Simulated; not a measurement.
# O7Zn2V2, r2SCAN: a self-consistent calculation at fixed positions

Program: an electronic-structure code (development build), plane waves with its own PAW datasets. The cell matches entry 1537547 of the Crystallography Open Database, at 1.000 times its volume per atom.

## Input

Lengths are in Å, energies in eV and positions fractional. Keys for the starting density, mixing and convergence are left out.

```yaml
crystal:
  lattice:
    - [3.4662, 4.2197, 0.0]
    - [3.4662, -4.2197, 0.0]
    - [1.57786, 0.0, -4.77885]
  atoms:
    - { symbol: O, position: [0.4091, 0.4091, 0.795], spin: 0.0 }
    - { symbol: O, position: [0.5909, 0.5909, 0.205], spin: 0.0 }
    - { symbol: O, position: [0.367, 0.0632, 0.2915], spin: 0.0 }
    - { symbol: O, position: [0.9368, 0.633, 0.7085], spin: 0.0 }
    - { symbol: O, position: [0.633, 0.9368, 0.7085], spin: 0.0 }
    - { symbol: O, position: [0.0632, 0.367, 0.2915], spin: 0.0 }
    - { symbol: Zn, position: [0.3158, 0.6842, 0.5], spin: 0.0 }
    - { symbol: Zn, position: [0.6842, 0.3158, 0.5], spin: 0.0 }
    - { symbol: V, position: [0.2174, 0.2174, 0.0951], spin: 2.0 }
    - { symbol: V, position: [0.7826, 0.7826, 0.9049], spin: 2.0 }
    - { symbol: O, position: [0.0, 0.0, 0.0], spin: 0.0 }
kpoints:
  mp_grid: { grid: [4, 4, 4], shift: [0.0, 0.0, 0.5] }
magnetization:
  spin_polarized: true
scf:
  occupations: { method: gaussian, width: 0.0279 }
hamiltonian:
  pseudopotentials: { kind: paw }
  xc: r2scan
basis:
  ecutwfc: 500
```

## Result

- Free energy: -16470.7673 eV per cell, -1497.3425 eV per atom (its zero depends on the PAW datasets)
- Energy extrapolated to zero smearing: -16470.7673 eV per cell
- Valence electrons: 92
- k-points at the start of the run: 20
- Spin: collinear, with every site's spin moment under 0.01 μB

Electrons near each atom are the smooth valence density's integral over a sphere (radii in Å: O 0.95, Zn 1.40, V 1.40). The spheres may overlap, only waves up to 11 Å⁻¹ are summed, and the values aren't ionic charges.

| Atom | Electrons |
|---|---|
| O 1 | 5.81 |
| O 2 | 5.81 |
| O 3 | 5.83 |
| O 4 | 5.83 |
| O 5 | 5.83 |
| O 6 | 5.83 |
| Zn 7 | 11.18 |
| Zn 8 | 11.18 |
| V 9 | 15.62 |
| V 10 | 15.62 |
| O 11 | 5.88 |

Long-wave Fourier components of the smooth valence density, as the integral over the cell of the density times exp(-iG·r), in electrons:

| h k l | d, Å | Re | Im |
|---|---|---|---|
| 0 1 0 | 5.191 | -4.88 | 0.00 |
| 1 0 0 | 5.191 | -4.88 | 0.00 |
| 0 0 1 | 4.779 | -0.04 | 0.00 |
| 1 -1 0 | 4.220 | 15.5 | 0.00 |
| 0 1 1 | 4.050 | -3.63 | 0.00 |
| 1 0 1 | 4.050 | -3.63 | 0.00 |
| 1 1 0 | 3.291 | -6.97 | 0.00 |
| 1 1 1 | 3.224 | -39.9 | 0.00 |
| 1 -1 1 | 3.163 | 34.3 | 0.00 |
| 1 -1 -1 | 3.163 | 34.3 | 0.00 |
| 0 1 -1 | 3.149 | 26.1 | 0.00 |
| 1 0 -1 | 3.149 | 26.1 | 0.00 |
| 0 2 0 | 2.595 | -11.7 | 0.00 |
| 2 0 0 | 2.595 | -11.7 | 0.00 |

This state isn't known to be the ground state.
